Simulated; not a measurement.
# S8Ba4Re4, r2SCAN: a self-consistent calculation at fixed positions

Program: an electronic-structure code (development build), plane waves with its own PAW datasets. The cell is a known structure type with other elements put in, then strained and with its atoms displaced. It was generated, and needn't be a real material.

## Input

Lengths are in Å, energies in eV and positions fractional. Keys for the starting density, mixing and convergence are left out.

```yaml
crystal:
  lattice:
    - [7.331746, 0.044325, -0.016495]
    - [0.025378, 4.082371, 0.080775]
    - [-0.031546, 0.269809, 13.938504]
  atoms:
    - { symbol: S, position: [0.380426, 0.189447, 0.260715] }
    - { symbol: S, position: [0.115156, 0.727122, 0.750347] }
    - { symbol: S, position: [0.886134, 0.251113, 0.236368] }
    - { symbol: S, position: [0.599937, 0.752733, 0.749553] }
    - { symbol: Ba, position: [0.118122, 0.77577, 0.352589] }
    - { symbol: Ba, position: [0.377189, 0.249564, 0.860384] }
    - { symbol: Ba, position: [0.629837, 0.751057, 0.137082] }
    - { symbol: Ba, position: [0.851909, 0.239731, 0.634148] }
    - { symbol: S, position: [0.223051, 0.732042, 0.026803] }
    - { symbol: S, position: [0.266194, 0.308541, 0.535783] }
    - { symbol: S, position: [0.749265, 0.756948, 0.466917] }
    - { symbol: S, position: [0.746516, 0.245805, 0.980007] }
    - { symbol: Re, position: [0.103406, 0.241895, 0.113077] }
    - { symbol: Re, position: [0.382393, 0.734114, 0.610736] }
    - { symbol: Re, position: [0.631994, 0.309725, 0.394093] }
    - { symbol: Re, position: [0.864477, 0.726361, 0.894934] }
kpoints:
  mp_grid: { grid: [3, 5, 2], shift: [0.0, 0.5, 0.0] }
magnetization:
  spin_polarized: false
scf:
  occupations: { method: fermi_dirac }
  lower_state_search: "off"
hamiltonian:
  pseudopotentials: { kind: paw }
  xc: r2scan
basis:
  ecutwfc: 500
```

## Result

- Free energy: -74634.4378 eV per cell, -4664.6524 eV per atom (its zero depends on the PAW datasets)
- Energy extrapolated to zero smearing: -74634.1864 eV per cell
- Valence electrons: 148
- k-points at the start of the run: 16
- Spin: not polarised

Electrons near each atom are the smooth valence density's integral over a sphere (radii in Å: S 1.32, Ba 1.40, Re 1.40). The spheres may overlap, only waves up to 11 Å⁻¹ are summed, and the values aren't ionic charges.

| Atom | Electrons |
|---|---|
| S 1 | 5.32 |
| S 2 | 5.29 |
| S 3 | 5.46 |
| S 4 | 5.38 |
| Ba 5 | 7.40 |
| Ba 6 | 7.38 |
| Ba 7 | 7.38 |
| Ba 8 | 7.36 |
| S 9 | 5.30 |
| S 10 | 5.41 |
| S 11 | 5.44 |
| S 12 | 5.36 |
| Re 13 | 13.32 |
| Re 14 | 13.39 |
| Re 15 | 13.32 |
| Re 16 | 13.21 |

Long-wave Fourier components of the smooth valence density, as its integral over the cell times exp(-iG·r), in electrons:

| h k l | d, Å | Re | Im |
|---|---|---|---|
| 0 0 1 | 13.930 | 0.39 | -0.74 |
| 1 0 0 | 7.331 | 0.01 | 3.64 |
| 0 0 2 | 6.965 | 3.51 | -1.50 |
| 1 0 -1 | 6.501 | 16.5 | 4.97 |
| 1 0 1 | 6.475 | 18.4 | -3.47 |
| 1 0 -2 | 5.062 | 19.1 | 4.86 |
| 1 0 2 | 5.037 | -19.1 | 1.94 |
| 0 0 3 | 4.643 | 0.59 | 0.84 |
| 0 1 0 | 4.080 | -5.42 | 1.02 |
| 0 1 1 | 3.957 | -19.1 | -2.18 |
| 1 0 -3 | 3.932 | -3.91 | -0.08 |
| 1 0 3 | 3.914 | -0.07 | -1.88 |
| 0 1 -1 | 3.875 | 25.0 | 2.12 |
| 2 0 0 | 3.666 | -11.4 | -0.42 |

This state isn't known to be the ground state.
